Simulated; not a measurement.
# Mo6Se8, PBE: a self-consistent calculation at fixed positions

Program: an electronic-structure code (development build), plane waves with its own PAW datasets. The cell is strained, with displaced atoms. It was generated, and needn't be a real material.

## Input

Lengths are in Å, energies in eV and positions fractional. Keys for the starting density, mixing and convergence are left out.

```yaml
crystal:
  lattice:
    - [4.810565, 2.771341, 3.75095]
    - [-4.80648, 2.780023, 3.739331]
    - [0.009561, -5.549856, 3.744021]
  atoms:
    - { symbol: Mo, position: [0.21861, 0.426467, 0.532529] }
    - { symbol: Mo, position: [0.54821, 0.23854, 0.413556] }
    - { symbol: Mo, position: [0.397377, 0.558082, 0.229836] }
    - { symbol: Mo, position: [0.791897, 0.581171, 0.460497] }
    - { symbol: Mo, position: [0.440379, 0.775879, 0.593356] }
    - { symbol: Mo, position: [0.579941, 0.454822, 0.75855] }
    - { symbol: Se, position: [0.374512, 0.135909, 0.738358] }
    - { symbol: Se, position: [0.731052, 0.376893, 0.132943] }
    - { symbol: Se, position: [0.133822, 0.746097, 0.404372] }
    - { symbol: Se, position: [0.618058, 0.85531, 0.261087] }
    - { symbol: Se, position: [0.252088, 0.619579, 0.891635] }
    - { symbol: Se, position: [0.887557, 0.249617, 0.618752] }
    - { symbol: Se, position: [0.207249, 0.217823, 0.212757] }
    - { symbol: Se, position: [0.790511, 0.79063, 0.788787] }
kpoints:
  mp_grid: { grid: [3, 3, 3], shift: [0.5, 0.0, 0.5] }
magnetization:
  spin_polarized: false
scf:
  occupations: { method: fermi_dirac }
  lower_state_search: "off"
hamiltonian:
  pseudopotentials: { kind: paw }
  xc: pbe
basis:
  ecutwfc: 420
```

## Result

- Free energy: -73495.2724 eV per cell, -5249.6623 eV per atom (its zero depends on the PAW datasets)
- Energy extrapolated to zero smearing: -73495.1137 eV per cell
- Valence electrons: 212
- k-points at the start of the run: 14
- Spin: not polarised

Electrons near each atom are the smooth valence density's integral over a sphere (radii in Å: Mo 1.40, Se 1.40). The spheres may overlap, only waves up to 11 Å⁻¹ are summed, and the values aren't ionic charges.

| Atom | Electrons |
|---|---|
| Mo 1 | 13.03 |
| Mo 2 | 12.87 |
| Mo 3 | 13.01 |
| Mo 4 | 12.85 |
| Mo 5 | 12.91 |
| Mo 6 | 12.87 |
| Se 7 | 15.19 |
| Se 8 | 15.18 |
| Se 9 | 15.43 |
| Se 10 | 15.18 |
| Se 11 | 15.15 |
| Se 12 | 15.12 |
| Se 13 | 15.08 |
| Se 14 | 15.02 |

Long-wave Fourier components of the smooth valence density, as its integral over the cell times exp(-iG·r), in electrons:

| h k l | d, Å | Re | Im |
|---|---|---|---|
| 1 0 0 | 6.694 | -32.6 | -4.41 |
| 0 0 1 | 6.688 | -39.0 | 0.00 |
| 0 1 0 | 6.687 | -38.2 | 1.40 |
| 0 1 -1 | 4.811 | 4.42 | -2.99 |
| 1 -1 0 | 4.809 | 2.30 | 2.44 |
| 1 0 -1 | 4.803 | 0.90 | -0.98 |
| 1 0 1 | 4.662 | -5.17 | 2.64 |
| 1 1 0 | 4.657 | -0.56 | 0.79 |
| 0 1 1 | 4.651 | -2.07 | 2.94 |
| 1 -1 1 | 3.909 | 14.1 | 2.71 |
| 1 1 -1 | 3.904 | 9.53 | 1.80 |
| 1 -1 -1 | 3.899 | 8.16 | 0.97 |
| 1 1 1 | 3.745 | 3.12 | 0.46 |
| 2 0 0 | 3.347 | -36.5 | 0.33 |

This state isn't known to be the ground state.
